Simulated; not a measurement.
# Au2La2In4, PBE: a self-consistent calculation at fixed positions

Program: an electronic-structure code (development build), plane waves with its own PAW datasets. The cell is a known structure type with other elements put in, then strained and with its atoms displaced. It was generated, and needn't be a real material.

## Input

Lengths are in Å, energies in eV and positions fractional. Keys for the starting density, mixing and convergence are left out.

```yaml
crystal:
  lattice:
    - [4.686252, 0.033966, -0.036612]
    - [2.303787, -5.152812, -0.0497]
    - [0.058921, -0.043623, -7.229199]
  atoms:
    - { symbol: Au, position: [0.707352, 0.563716, 0.735685] }
    - { symbol: Au, position: [0.266335, 0.41823, 0.23365] }
    - { symbol: La, position: [0.421064, 0.142146, 0.753703] }
    - { symbol: La, position: [0.56828, 0.809187, 0.217617] }
    - { symbol: In, position: [0.117026, 0.780255, 0.927036] }
    - { symbol: In, position: [0.818513, 0.280293, 0.47285] }
    - { symbol: In, position: [0.822294, 0.271589, 0.040766] }
    - { symbol: In, position: [0.132163, 0.74397, 0.553447] }
kpoints:
  mp_grid: { grid: [4, 4, 3], shift: [0.0, 0.0, 0.0] }
magnetization:
  spin_polarized: false
scf:
  occupations: { method: fermi_dirac }
  lower_state_search: "off"
hamiltonian:
  pseudopotentials: { kind: paw }
  xc: pbe
basis:
  ecutwfc: 420
```

## Result

- Free energy: -61192.5953 eV per cell, -7649.0744 eV per atom (its zero depends on the PAW datasets)
- Energy extrapolated to zero smearing: -61192.5475 eV per cell
- Valence electrons: 112
- k-points at the start of the run: 26
- Spin: not polarised

Electrons near each atom are the smooth valence density's integral over a sphere (radii in Å: Au 1.40, La 1.40, In 1.40). The spheres may overlap, only waves up to 11 Å⁻¹ are summed, and the values aren't ionic charges.

| Atom | Electrons |
|---|---|
| Au 1 | 18.16 |
| Au 2 | 17.96 |
| La 3 | 8.36 |
| La 4 | 8.32 |
| In 5 | 11.76 |
| In 6 | 11.75 |
| In 7 | 11.74 |
| In 8 | 11.67 |

Long-wave Fourier components of the smooth valence density, as its integral over the cell times exp(-iG·r), in electrons:

| h k l | d, Å | Re | Im |
|---|---|---|---|
| 0 0 1 | 7.228 | 1.51 | 4.26 |
| 0 1 0 | 5.169 | -23.0 | -0.39 |
| 1 0 0 | 4.292 | 5.14 | 3.01 |
| 1 1 0 | 4.244 | 12.2 | -1.45 |
| 0 1 1 | 4.229 | -10.6 | 1.66 |
| 0 1 -1 | 4.180 | 16.5 | -3.02 |
| 1 0 1 | 3.706 | -14.4 | -0.46 |
| 1 1 1 | 3.691 | 12.8 | 5.58 |
| 1 0 -1 | 3.675 | 13.2 | -2.68 |
| 1 1 -1 | 3.629 | -14.5 | -3.56 |
| 0 0 2 | 3.614 | -8.58 | -6.89 |
| 0 1 2 | 2.979 | 14.0 | 2.68 |
| 0 1 -2 | 2.945 | 16.2 | -7.05 |
| 1 -1 0 | 2.796 | -10.0 | -6.38 |

This state isn't known to be the ground state.
